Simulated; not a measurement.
# Re8, LDA: a self-consistent calculation at fixed positions

Program: an electronic-structure code (development build), plane waves with its own PAW datasets. The cell is strained, with displaced atoms. It was generated, and needn't be a real material.

## Input

Lengths are in Å, energies in eV and positions fractional. Keys for the starting density, mixing and convergence are left out.

```yaml
crystal:
  lattice:
    - [4.101642, 2.331224, -0.048529]
    - [-2.817697, 4.806674, 0.06853]
    - [-0.066849, 0.025297, 4.484609]
  atoms:
    - { symbol: Re, position: [0.145064, 0.23003, 0.238487] }
    - { symbol: Re, position: [0.192114, 0.776942, 0.247757] }
    - { symbol: Re, position: [0.637948, 0.008617, 0.233441] }
    - { symbol: Re, position: [0.659534, 0.497711, 0.229857] }
    - { symbol: Re, position: [0.327456, 0.499649, 0.786248] }
    - { symbol: Re, position: [0.332962, 0.995535, 0.7674] }
    - { symbol: Re, position: [0.823859, 0.2823, 0.757705] }
    - { symbol: Re, position: [0.821927, 0.722718, 0.806718] }
kpoints:
  mp_grid: { grid: [4, 3, 4], shift: [0.0, 0.0, 0.5] }
magnetization:
  spin_polarized: false
scf:
  occupations: { method: fermi_dirac, width: 0.0661 }
  lower_state_search: "off"
hamiltonian:
  pseudopotentials: { kind: paw }
  xc: lda
basis:
  ecutwfc: 420
```

## Result

- Free energy: -84859.0379 eV per cell, -10607.3797 eV per atom (its zero depends on the PAW datasets)
- Energy extrapolated to zero smearing: -84858.9951 eV per cell
- Valence electrons: 120
- k-points at the start of the run: 24
- Spin: not polarised

Electrons near each atom are the smooth valence density's integral over a sphere (radii in Å: Re 1.40). The spheres may overlap, only waves up to 11 Å⁻¹ are summed, and the values aren't ionic charges.

| Atom | Electrons |
|---|---|
| Re 1 | 14.08 |
| Re 2 | 14.16 |
| Re 3 | 14.14 |
| Re 4 | 14.20 |
| Re 5 | 14.12 |
| Re 6 | 14.08 |
| Re 7 | 14.13 |
| Re 8 | 14.19 |

Long-wave Fourier components of the smooth valence density, as its integral over the cell times exp(-iG·r), in electrons:

| h k l | d, Å | Re | Im |
|---|---|---|---|
| 0 1 0 | 5.570 | -1.00 | -0.54 |
| 1 0 0 | 4.717 | -3.50 | -0.91 |
| 0 0 1 | 4.483 | 12.0 | -0.90 |
| 1 -1 0 | 3.623 | -3.63 | -4.15 |
| 1 1 0 | 3.577 | 0.34 | -8.71 |
| 0 1 1 | 3.535 | -2.33 | -3.92 |
| 0 1 -1 | 3.451 | -1.48 | 8.29 |
| 1 0 -1 | 3.283 | 0.63 | 0.55 |
| 1 0 1 | 3.217 | -1.93 | 2.64 |
| 1 -1 -1 | 2.862 | 1.39 | 0.11 |
| 1 1 1 | 2.796 | -3.43 | -1.96 |
| 1 1 -1 | 2.795 | -0.76 | 3.44 |
| 0 2 0 | 2.785 | 1.70 | 0.96 |
| 1 -1 1 | 2.776 | 3.68 | -1.50 |

This state isn't known to be the ground state.
